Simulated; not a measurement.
# Bi2O4Cl, PBE: a self-consistent calculation at fixed positions

Program: an electronic-structure code (development build), plane waves with its own PAW datasets. The cell is a crystal's, with a point defect. It was generated, and needn't be a real material.

## Input

Lengths are in Å, energies in eV and positions fractional. Keys for the starting density, mixing and convergence are left out.

```yaml
crystal:
  lattice:
    - [3.777967, -0.141265, 0.060186]
    - [-0.141265, 4.106168, -0.019684]
    - [0.138539, -0.045309, 9.371843]
  atoms:
    - { symbol: Bi, position: [0.47292, 0.519005, 0.719277] }
    - { symbol: Bi, position: [0.520706, 0.476383, 0.290392] }
    - { symbol: O, position: [0.496864, 0.980952, 0.82794] }
    - { symbol: O, position: [0.026071, 0.476796, 0.80149] }
    - { symbol: O, position: [0.47101, 0.936849, 0.143051] }
    - { symbol: O, position: [0.985941, 0.516312, 0.161241] }
    - { symbol: Cl, position: [0.023062, 0.015934, 0.497171] }
kpoints:
  mp_grid: { grid: [5, 5, 2], shift: [0.5, 0.5, 0.5] }
magnetization:
  spin_polarized: true
scf:
  occupations: { method: gaussian, width: 0.0277 }
hamiltonian:
  pseudopotentials: { kind: paw }
  xc: pbe
basis:
  ecutwfc: 420
```

## Result

- Free energy: -28133.2697 eV per cell, -4019.0385 eV per atom (its zero depends on the PAW datasets)
- Energy extrapolated to zero smearing: -28133.2687 eV per cell
- Valence electrons: 61
- k-points at the start of the run: 25
- Spin: collinear
- Total spin moment of the cell: about 3.0 μB

Electrons near each atom are the smooth valence density's integral over a sphere (radii in Å: Bi 1.40, O 0.95, Cl 1.28). The spheres may overlap, only waves up to 11 Å⁻¹ are summed, and the values aren't ionic charges. The spin moments are the program's own, from other spheres that don't overlap.

| Atom | Electrons | Spin moment, μB |
|---|---|---|
| Bi 1 | 13.10 | 0.02 |
| Bi 2 | 12.61 | 0.00 |
| O 3 | 5.37 | 0.84 |
| O 4 | 5.69 | 0.36 |
| O 5 | 5.26 | 0.99 |
| O 6 | 5.44 | 0.52 |
| Cl 7 | 6.16 | 0.04 |

Long-wave Fourier components of the smooth valence density, as its integral over the cell times exp(-iG·r), in electrons:

| h k l | d, Å | Re | Im |
|---|---|---|---|
| 0 0 1 | 9.368 | -1.18 | 1.26 |
| 0 0 2 | 4.684 | -25.0 | -0.96 |
| 0 1 0 | 4.098 | -15.5 | 1.54 |
| 1 0 0 | 3.770 | -14.0 | -2.39 |
| 0 1 -1 | 3.765 | 1.06 | 2.08 |
| 0 1 1 | 3.744 | 0.29 | 2.14 |
| 1 0 1 | 3.534 | 1.86 | -0.21 |
| 1 0 -1 | 3.461 | -4.21 | 0.20 |
| 0 0 3 | 3.123 | -10.1 | -6.52 |
| 0 1 -2 | 3.096 | 17.3 | -0.91 |
| 0 1 2 | 3.072 | 23.1 | -0.25 |
| 1 0 2 | 2.981 | 14.4 | -0.97 |
| 1 0 -2 | 2.894 | 15.4 | 1.84 |
| 1 -1 0 | 2.879 | 0.97 | 1.74 |

This state isn't known to be the ground state.
